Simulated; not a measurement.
# P8W4, LDA: a self-consistent calculation at fixed positions

Program: an electronic-structure code (development build), plane waves with its own PAW datasets. The cell is a slab in vacuum. It was generated, and needn't be a real material.

## Input

Lengths are in Å, energies in eV and positions fractional. Keys for the starting density, mixing and convergence are left out.

```yaml
crystal:
  lattice:
    - [3.067733, 0.0, 0.0]
    - [1.543586, 5.3818, 0.0]
    - [0.0, 0.0, 23.92945326]
  atoms:
    - { symbol: P, position: [0.45777, 0.118397, 0.31167242] }
    - { symbol: P, position: [0.49363, 0.123066, 0.51963039] }
    - { symbol: P, position: [0.541411, 0.823156, 0.41137824] }
    - { symbol: P, position: [0.598367, 0.832424, 0.61374055] }
    - { symbol: P, position: [0.305495, 0.385551, 0.37078231] }
    - { symbol: P, position: [0.363003, 0.335635, 0.57732152] }
    - { symbol: P, position: [0.761776, 0.566854, 0.47437536] }
    - { symbol: P, position: [0.740706, 0.547999, 0.68832758] }
    - { symbol: W, position: [0.105513, 0.800374, 0.32911302] }
    - { symbol: W, position: [0.143477, 0.756382, 0.53828116] }
    - { symbol: W, position: [0.939872, 0.15985, 0.42967769] }
    - { symbol: W, position: [0.914328, 0.121612, 0.64380642] }
kpoints:
  mp_grid: { grid: [6, 4, 1], shift: [0.0, 0.0, 0.0] }
magnetization:
  spin_polarized: false
scf:
  occupations: { method: fermi_dirac }
hamiltonian:
  pseudopotentials: { kind: paw }
  xc: lda
basis:
  ecutwfc: 420
efield:
  axis: 3
  dipole_correction: true
  amplitude: -0.039
```

## Result

- Free energy: -46323.6790 eV per cell, -3860.3066 eV per atom (its zero depends on the PAW datasets)
- Energy extrapolated to zero smearing: -46323.5743 eV per cell
- Valence electrons: 96
- k-points at the start of the run: 14
- Spin: not polarised

Electrons near each atom are the smooth valence density's integral over a sphere (radii in Å: P 1.39, W 1.40). The spheres may overlap, only waves up to 11 Å⁻¹ are summed, and the values aren't ionic charges.

| Atom | Electrons |
|---|---|
| P 1 | 5.11 |
| P 2 | 5.48 |
| P 3 | 5.41 |
| P 4 | 5.47 |
| P 5 | 5.27 |
| P 6 | 5.53 |
| P 7 | 5.28 |
| P 8 | 4.23 |
| W 9 | 12.75 |
| W 10 | 12.99 |
| W 11 | 12.92 |
| W 12 | 12.76 |

Long-wave Fourier components of the smooth valence density, as its integral over the cell times exp(-iG·r), in electrons:

| h k l | d, Å | Re | Im |
|---|---|---|---|
| 0 0 1 | 23.930 | -70.2 | -4.73 |
| 0 0 2 | 11.965 | 17.3 | 3.10 |
| 0 0 3 | 7.976 | 17.1 | 2.72 |
| 0 0 4 | 5.982 | -15.5 | -5.10 |
| 0 1 0 | 5.382 | 15.4 | 3.10 |
| 0 1 1 | 5.251 | -5.37 | -4.39 |
| 0 1 -1 | 5.251 | -16.0 | 0.84 |
| 0 1 2 | 4.908 | -2.14 | 0.74 |
| 0 1 -2 | 4.908 | 2.92 | -0.44 |
| 0 0 5 | 4.786 | -2.23 | 1.31 |
| 0 1 3 | 4.461 | -0.95 | 0.38 |
| 0 1 -3 | 4.461 | 15.9 | -4.50 |
| 0 1 4 | 4.001 | 11.0 | 7.25 |
| 0 1 -4 | 4.001 | -26.9 | 7.28 |

This state isn't known to be the ground state.
